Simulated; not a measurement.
# RbN4, a composed functional: a self-consistent calculation at fixed positions

Program: an electronic-structure code (development build), plane waves with its own PAW datasets. The system is an isolated atom, molecule or cluster in a periodic box.

## Input

Lengths are in Å, energies in eV and positions fractional. Keys for the starting density, mixing and convergence are left out.

```yaml
crystal:
  lattice:
    - [12.143652, 0.0, 0.0]
    - [0.0, 11.271159, 0.0]
    - [0.0, 0.0, 10.409509]
  atoms:
    - { symbol: Rb, position: [0.502225061, 0.495731502, 0.498684181], spin: 0.2 }
    - { symbol: "N", position: [0.304354983, 0.428359785, 0.563476245], spin: 0.2 }
    - { symbol: "N", position: [0.594704933, 0.339744025, 0.642725866], spin: 0.2 }
    - { symbol: "N", position: [0.695645017, 0.573354501, 0.441365195], spin: 0.2 }
    - { symbol: "N", position: [0.418147734, 0.660255975, 0.357274134], spin: 0.2 }
kpoints:
  mp_grid: { grid: [1, 1, 1], shift: [0.0, 0.0, 0.0] }
magnetization:
  spin_polarized: true
scf:
  occupations: { method: gaussian, width: 0.1078 }
hamiltonian:
  pseudopotentials: { kind: paw }
  xc: { exchange: r2scan, correlation: pbesol }
basis:
  ecutwfc: 500
```

## Result

- Free energy: -4809.5868 eV per cell, -961.9174 eV per atom (its zero depends on the PAW datasets)
- Energy extrapolated to zero smearing: -4809.5868 eV per cell
- Valence electrons: 29
- k-points at the start of the run: 1
- Spin: collinear
- Total spin moment of the cell: about 11.0 μB

Electrons near each atom are the smooth valence density's integral over a sphere (radii in Å: Rb 1.40, N 1.02). The spheres may overlap, only waves up to 11 Å⁻¹ are summed, and the values aren't ionic charges. The spin moments are the program's own, from other spheres that don't overlap.

| Atom | Electrons | Spin moment, μB |
|---|---|---|
| Rb 1 | 7.55 | 0.09 |
| N 2 | 4.15 | 2.42 |
| N 3 | 4.16 | 2.38 |
| N 4 | 4.16 | 2.39 |
| N 5 | 4.16 | 2.39 |

Long-wave Fourier components of the smooth valence density, as its integral over the cell times exp(-iG·r), in electrons:

| h k l | d, Å | Re | Im |
|---|---|---|---|
| 1 0 0 | 12.144 | -19.8 | 0.47 |
| 0 1 0 | 11.271 | -22.2 | -0.16 |
| 0 0 1 | 10.409 | -23.2 | 0.07 |
| 1 1 0 | 8.261 | 15.2 | -0.26 |
| 1 -1 0 | 8.261 | 14.6 | -0.28 |
| 1 0 1 | 7.903 | 15.1 | -0.20 |
| 1 0 -1 | 7.903 | 16.2 | -0.55 |
| 0 1 1 | 7.647 | 26.6 | 0.07 |
| 0 1 -1 | 7.647 | 10.7 | 0.19 |
| 1 1 1 | 6.471 | -18.1 | 0.25 |
| 1 1 -1 | 6.471 | -4.78 | 0.11 |
| 1 -1 1 | 6.471 | -8.42 | 0.03 |
| 1 -1 -1 | 6.471 | -18.2 | 0.58 |
| 2 0 0 | 6.072 | 3.93 | -0.53 |

This state isn't known to be the ground state.
